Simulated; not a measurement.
# Be2Si2O6, a composed functional: a self-consistent calculation at fixed positions

Program: an electronic-structure code (development build), plane waves with its own PAW datasets. The cell is a known structure type with other elements put in, at an estimated volume. It was generated, and needn't be a real material.

## Input

Lengths are in Å, energies in eV and positions fractional. Keys for the starting density, mixing and convergence are left out.

```yaml
crystal:
  lattice:
    - [0.0, 5.311096, 0.0]
    - [4.88741, -2.655548, 0.0]
    - [0.0, 0.0, -2.418982]
  atoms:
    - { symbol: Be, position: [0.5, 0.5, 0.0] }
    - { symbol: Be, position: [0.0, 0.5, 0.0] }
    - { symbol: Si, position: [0.0, 0.0, 0.0] }
    - { symbol: Si, position: [0.5, 0.0, 0.5] }
    - { symbol: O, position: [0.702, 0.0, 0.0] }
    - { symbol: O, position: [0.298, 0.0, 0.0] }
    - { symbol: O, position: [0.336, 0.672, 0.5] }
    - { symbol: O, position: [0.664, 0.328, 0.5] }
    - { symbol: O, position: [0.115, 0.23, 0.5] }
    - { symbol: O, position: [0.885, 0.77, 0.5] }
kpoints:
  mp_grid: { grid: [2, 2, 5], shift: [0, 0, 0] }
magnetization:
  spin_polarized: false
scf:
  occupations: { method: fermi_dirac }
hamiltonian:
  pseudopotentials: { kind: paw }
  xc:
    exchange: pbe
    correlation: pbe
    exx: [{ coeff: 0.279, omega: 1.187 }, { coeff: 0.057 }]
basis:
  ecutwfc: 420
```

## Result

The hybrid ran on the mesh above. Its free energy and density were then corrected to a 4×4×7 mesh, by adding the change that a PBE run showed between the two meshes.

- Free energy: -4860.2084 eV per cell, -486.0208 eV per atom (its zero depends on the PAW datasets)
- Valence electrons: 48
- k-points at the start of the run: 9
- Spin: not polarised

Electrons near each atom are the smooth valence density's integral over a sphere (radii in Å: Be 1.31, Si 1.40, O 0.95). The spheres may overlap, only waves up to 11 Å⁻¹ are summed, and the values aren't ionic charges.

| Atom | Electrons |
|---|---|
| Be 1 | 1.99 |
| Be 2 | 1.99 |
| Si 3 | 10.13 |
| Si 4 | 10.47 |
| O 5 | 6.39 |
| O 6 | 6.39 |
| O 7 | 6.00 |
| O 8 | 6.00 |
| O 9 | 6.13 |
| O 10 | 6.13 |

Long-wave Fourier components of the smooth valence density, as its integral over the cell times exp(-iG·r), in electrons:

| h k l | d, Å | Re | Im |
|---|---|---|---|
| 0 1 0 | 4.887 | 9.60 | 0.00 |
| 1 0 0 | 4.667 | -0.68 | 0.00 |
| 1 -1 0 | 4.667 | -0.68 | 0.00 |
| 1 1 0 | 2.777 | 1.27 | 0.00 |
| 1 -2 0 | 2.777 | 1.27 | 0.00 |
| 2 -1 0 | 2.655 | 10.7 | 0.00 |
| 0 2 0 | 2.444 | -2.73 | 0.00 |
| 0 0 1 | 2.419 | -7.44 | 0.00 |
| 2 0 0 | 2.333 | -7.71 | 0.00 |
| 2 -2 0 | 2.333 | -7.71 | 0.00 |
| 0 1 1 | 2.168 | 9.28 | 0.00 |
| 0 1 -1 | 2.168 | 9.28 | 0.00 |
| 1 0 1 | 2.148 | -3.27 | 0.00 |
| 1 0 -1 | 2.148 | -3.27 | 0.00 |

This state isn't known to be the ground state.
